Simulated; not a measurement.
# Re4Se8Ga, PBE: a self-consistent calculation at fixed positions

Program: an electronic-structure code (development build), plane waves with its own PAW datasets. The cell is a known structure type with other elements put in, then strained and with its atoms displaced. It was generated, and needn't be a real material.

## Input

Lengths are in Å, energies in eV and positions fractional. Keys for the starting density, mixing and convergence are left out.

```yaml
crystal:
  lattice:
    - [0.00508, 5.269152, 5.216444]
    - [5.009872, 0.083479, 5.138045]
    - [5.094085, 5.274966, -0.000734]
  atoms:
    - { symbol: Re, position: [0.418653, 0.401775, 0.382499] }
    - { symbol: Re, position: [0.821032, 0.384355, 0.390825] }
    - { symbol: Re, position: [0.388973, 0.427139, 0.797323] }
    - { symbol: Re, position: [0.383402, 0.837342, 0.395518] }
    - { symbol: Se, position: [0.647824, 0.630083, 0.632306] }
    - { symbol: Se, position: [0.111575, 0.628236, 0.611161] }
    - { symbol: Se, position: [0.632377, 0.641326, 0.098655] }
    - { symbol: Se, position: [0.628753, 0.094856, 0.641181] }
    - { symbol: Se, position: [0.118573, 0.166885, 0.11819] }
    - { symbol: Se, position: [0.608439, 0.151124, 0.111077] }
    - { symbol: Se, position: [0.126306, 0.123682, 0.612261] }
    - { symbol: Se, position: [0.131512, 0.601717, 0.138734] }
    - { symbol: Ga, position: [0.987088, 0.985559, 0.033879] }
kpoints:
  mp_grid: { grid: [3, 3, 3], shift: [0.0, 0.5, 0.0] }
magnetization:
  spin_polarized: false
scf:
  occupations: { method: fermi_dirac }
  lower_state_search: "off"
hamiltonian:
  pseudopotentials: { kind: paw }
  xc: pbe
basis:
  ecutwfc: 420
```

## Result

- Free energy: -91009.1445 eV per cell, -7000.7034 eV per atom (its zero depends on the PAW datasets)
- Energy extrapolated to zero smearing: -91008.9898 eV per cell
- Valence electrons: 201
- k-points at the start of the run: 14
- Spin: not polarised

Electrons near each atom are the smooth valence density's integral over a sphere (radii in Å: Re 1.40, Se 1.40, Ga 1.40). The spheres may overlap, only waves up to 11 Å⁻¹ are summed, and the values aren't ionic charges.

| Atom | Electrons |
|---|---|
| Re 1 | 13.70 |
| Re 2 | 13.63 |
| Re 3 | 13.61 |
| Re 4 | 13.54 |
| Se 5 | 15.12 |
| Se 6 | 15.28 |
| Se 7 | 15.23 |
| Se 8 | 15.16 |
| Se 9 | 15.12 |
| Se 10 | 15.10 |
| Se 11 | 15.06 |
| Se 12 | 15.13 |
| Ga 13 | 12.41 |

Long-wave Fourier components of the smooth valence density, as its integral over the cell times exp(-iG·r), in electrons:

| h k l | d, Å | Re | Im |
|---|---|---|---|
| 0 0 1 | 5.984 | -12.5 | -12.6 |
| 1 1 1 | 5.979 | -12.8 | 9.94 |
| 1 0 0 | 5.973 | -11.2 | -8.70 |
| 0 1 0 | 5.853 | -15.6 | -11.1 |
| 1 0 1 | 5.229 | 12.2 | -1.03 |
| 1 1 0 | 5.177 | 15.3 | 0.73 |
| 0 1 1 | 5.048 | 10.3 | -1.26 |
| 2 1 1 | 3.707 | 15.3 | 4.57 |
| 1 1 2 | 3.664 | 12.9 | 1.08 |
| 0 1 -1 | 3.651 | 13.4 | -4.14 |
| 1 0 -1 | 3.643 | 11.9 | 6.33 |
| 1 -1 0 | 3.601 | 11.0 | 3.27 |
| 1 2 1 | 3.586 | 13.7 | 5.51 |
| 2 1 2 | 3.164 | 13.7 | 8.01 |

This state isn't known to be the ground state.
